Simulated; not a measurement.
# Cd2P2S6YO6Ba2Nb, PBE: a self-consistent calculation at fixed positions

Program: an electronic-structure code (development build), plane waves with its own PAW datasets. The cell is a stack of two films. It was generated, and needn't be a real material.

## Input

Lengths are in Å, energies in eV and positions fractional. Keys for the starting density, mixing and convergence are left out.

```yaml
crystal:
  lattice:
    - [6.017928, -0.013971, -0.038317]
    - [2.996864, 5.242281, -0.050094]
    - [-0.076328, -0.071157, 12.092075]
  atoms:
    - { symbol: Cd, position: [0.295351, 0.934864, 0.279923] }
    - { symbol: Cd, position: [0.639136, 0.269853, 0.283156] }
    - { symbol: P, position: [0.96407, 0.592602, 0.363719] }
    - { symbol: P, position: [0.960021, 0.61335, 0.168301] }
    - { symbol: S, position: [0.644282, 0.878354, 0.42623] }
    - { symbol: S, position: [0.992728, 0.262705, 0.419343] }
    - { symbol: S, position: [0.284657, 0.62075, 0.425626] }
    - { symbol: S, position: [0.296263, 0.277904, 0.143137] }
    - { symbol: S, position: [0.937023, 0.923535, 0.131909] }
    - { symbol: S, position: [0.65952, 0.60588, 0.133848] }
    - { symbol: "Y", position: [0.797931, 0.756706, 0.85169] }
    - { symbol: O, position: [0.978178, 0.917102, 0.74351] }
    - { symbol: O, position: [0.615186, 0.124829, 0.936745] }
    - { symbol: O, position: [0.623035, 0.559021, 0.956904] }
    - { symbol: O, position: [0.984464, 0.369688, 0.739644] }
    - { symbol: O, position: [0.143749, 0.585354, 0.952406] }
    - { symbol: O, position: [0.427556, 0.934038, 0.753846] }
    - { symbol: Ba, position: [0.129839, 0.100694, 0.943069] }
    - { symbol: Ba, position: [0.477421, 0.418154, 0.736716] }
    - { symbol: Nb, position: [0.142822, 0.094864, 0.657288] }
kpoints:
  mp_grid: { grid: [4, 4, 2], shift: [0.0, 0.0, 0.5] }
magnetization:
  spin_polarized: false
scf:
  occupations: { method: fermi_dirac }
  lower_state_search: "off"
hamiltonian:
  pseudopotentials: { kind: paw }
  xc: pbe
basis:
  ecutwfc: 420
```

## Result

- Free energy: -47144.0231 eV per cell, -2357.2012 eV per atom (its zero depends on the PAW datasets)
- Energy extrapolated to zero smearing: -47143.8897 eV per cell
- Valence electrons: 166
- k-points at the start of the run: 16
- Spin: not polarised

Electrons near each atom are the smooth valence density's integral over a sphere (radii in Å: Cd 1.40, P 1.39, S 1.32, Y 1.40, O 0.95, Ba 1.40, Nb 1.40). The spheres may overlap, only waves up to 11 Å⁻¹ are summed, and the values aren't ionic charges.

| Atom | Electrons |
|---|---|
| Cd 1 | 18.76 |
| Cd 2 | 18.67 |
| P 3 | 5.36 |
| P 4 | 5.97 |
| S 5 | 5.51 |
| S 6 | 5.52 |
| S 7 | 5.38 |
| S 8 | 5.46 |
| S 9 | 5.65 |
| S 10 | 5.63 |
| Y 11 | 9.20 |
| O 12 | 5.61 |
| O 13 | 5.50 |
| O 14 | 5.47 |
| O 15 | 5.79 |
| O 16 | 5.50 |
| O 17 | 5.70 |
| Ba 18 | 7.39 |
| Ba 19 | 7.33 |
| Nb 20 | 12.05 |

Long-wave Fourier components of the smooth valence density, as its integral over the cell times exp(-iG·r), in electrons:

| h k l | d, Å | Re | Im |
|---|---|---|---|
| 0 0 1 | 12.091 | 11.5 | -12.1 |
| 0 0 2 | 6.045 | -40.4 | 23.8 |
| 0 1 0 | 5.249 | 15.8 | -6.54 |
| 1 0 0 | 5.231 | -0.03 | -4.76 |
| 1 1 0 | 5.210 | 5.56 | -14.0 |
| 0 1 -1 | 4.836 | -2.29 | 6.78 |
| 1 1 -1 | 4.814 | -7.68 | 20.8 |
| 1 0 -1 | 4.810 | -1.14 | -6.94 |
| 0 1 1 | 4.794 | -10.5 | 6.14 |
| 1 0 1 | 4.792 | 1.02 | 24.7 |
| 1 1 1 | 4.756 | -4.54 | -2.54 |
| 0 0 3 | 4.030 | 21.9 | 8.28 |
| 0 1 -2 | 3.987 | -10.5 | 10.0 |
| 1 1 -2 | 3.980 | -4.44 | 10.2 |

This state isn't known to be the ground state.
